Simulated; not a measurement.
# Ag2N2Mn6, r2SCAN: a self-consistent calculation at fixed positions

Program: an electronic-structure code (development build), plane waves with its own PAW datasets. The cell is a slab in vacuum. It was generated, and needn't be a real material.

## Input

Lengths are in Å, energies in eV and positions fractional. Keys for the starting density, mixing and convergence are left out.

```yaml
crystal:
  lattice:
    - [4.060547, 0.0, 0.0]
    - [0.015115, 4.105682, 0.0]
    - [0.0, 0.0, 16.997685]
  atoms:
    - { symbol: Ag, position: [0.051766, 0.980905, 0.178257], spin: 0.0 }
    - { symbol: Ag, position: [0.046268, 0.97592, 0.413137], spin: 0.0 }
    - { symbol: "N", position: [0.506606, 0.44018, 0.057658], spin: 0.0 }
    - { symbol: "N", position: [0.465488, 0.497561, 0.307309], spin: 0.0 }
    - { symbol: Mn, position: [0.032611, 0.465512, 0.064315], spin: 4.5 }
    - { symbol: Mn, position: [0.029344, 0.469259, 0.283731], spin: 4.5 }
    - { symbol: Mn, position: [0.505608, 0.993844, 0.04979], spin: 4.5 }
    - { symbol: Mn, position: [0.54658, 0.96907, 0.305379], spin: 4.5 }
    - { symbol: Mn, position: [0.524889, 0.494101, 0.1856], spin: 4.5 }
    - { symbol: Mn, position: [0.48352, 0.448299, 0.420101], spin: 4.5 }
kpoints:
  mp_grid: { grid: [5, 5, 1], shift: [0.0, 0.0, 0.0] }
magnetization:
  spin_polarized: true
scf:
  occupations: { method: fermi_dirac }
hamiltonian:
  pseudopotentials: { kind: paw }
  xc: r2scan
basis:
  ecutwfc: 500
```

## Result

- Free energy: -39400.9395 eV per cell, -3940.0940 eV per atom (its zero depends on the PAW datasets)
- Energy extrapolated to zero smearing: -39400.8758 eV per cell
- Valence electrons: 138
- k-points at the start of the run: 13
- Spin: collinear
- Total spin moment of the cell: about 0.8 μB

Electrons near each atom are the smooth valence density's integral over a sphere (radii in Å: Ag 1.40, N 1.02, Mn 1.40). The spheres may overlap, only waves up to 11 Å⁻¹ are summed, and the values aren't ionic charges. The spin moments are the program's own, from other spheres that don't overlap.

| Atom | Electrons | Spin moment, μB |
|---|---|---|
| Ag 1 | 18.25 | -0.02 |
| Ag 2 | 18.13 | -0.01 |
| N 3 | 4.98 | -0.03 |
| N 4 | 5.13 | 0.03 |
| Mn 5 | 14.38 | -3.38 |
| Mn 6 | 14.71 | -3.11 |
| Mn 7 | 14.39 | 3.31 |
| Mn 8 | 14.44 | -3.40 |
| Mn 9 | 14.37 | 3.45 |
| Mn 10 | 14.18 | 3.62 |

Long-wave Fourier components of the smooth valence density, as its integral over the cell times exp(-iG·r), in electrons:

| h k l | d, Å | Re | Im |
|---|---|---|---|
| 0 0 1 | 16.998 | 7.38 | -92.4 |
| 0 0 2 | 8.499 | -7.60 | -0.16 |
| 0 0 3 | 5.666 | 9.32 | -29.4 |
| 0 0 4 | 4.249 | -3.64 | -2.50 |
| 0 1 0 | 4.106 | -1.09 | -3.92 |
| 1 0 0 | 4.061 | -2.96 | -10.0 |
| 0 1 1 | 3.991 | -5.06 | 0.18 |
| 0 1 -1 | 3.991 | -3.10 | -3.43 |
| 1 0 1 | 3.949 | -7.81 | 1.07 |
| 1 0 -1 | 3.949 | 3.98 | 1.52 |
| 0 1 2 | 3.697 | 2.47 | 0.53 |
| 0 1 -2 | 3.697 | 3.96 | -8.27 |
| 1 0 2 | 3.664 | -3.55 | -5.72 |
| 1 0 -2 | 3.664 | -4.16 | 1.54 |

This state isn't known to be the ground state.
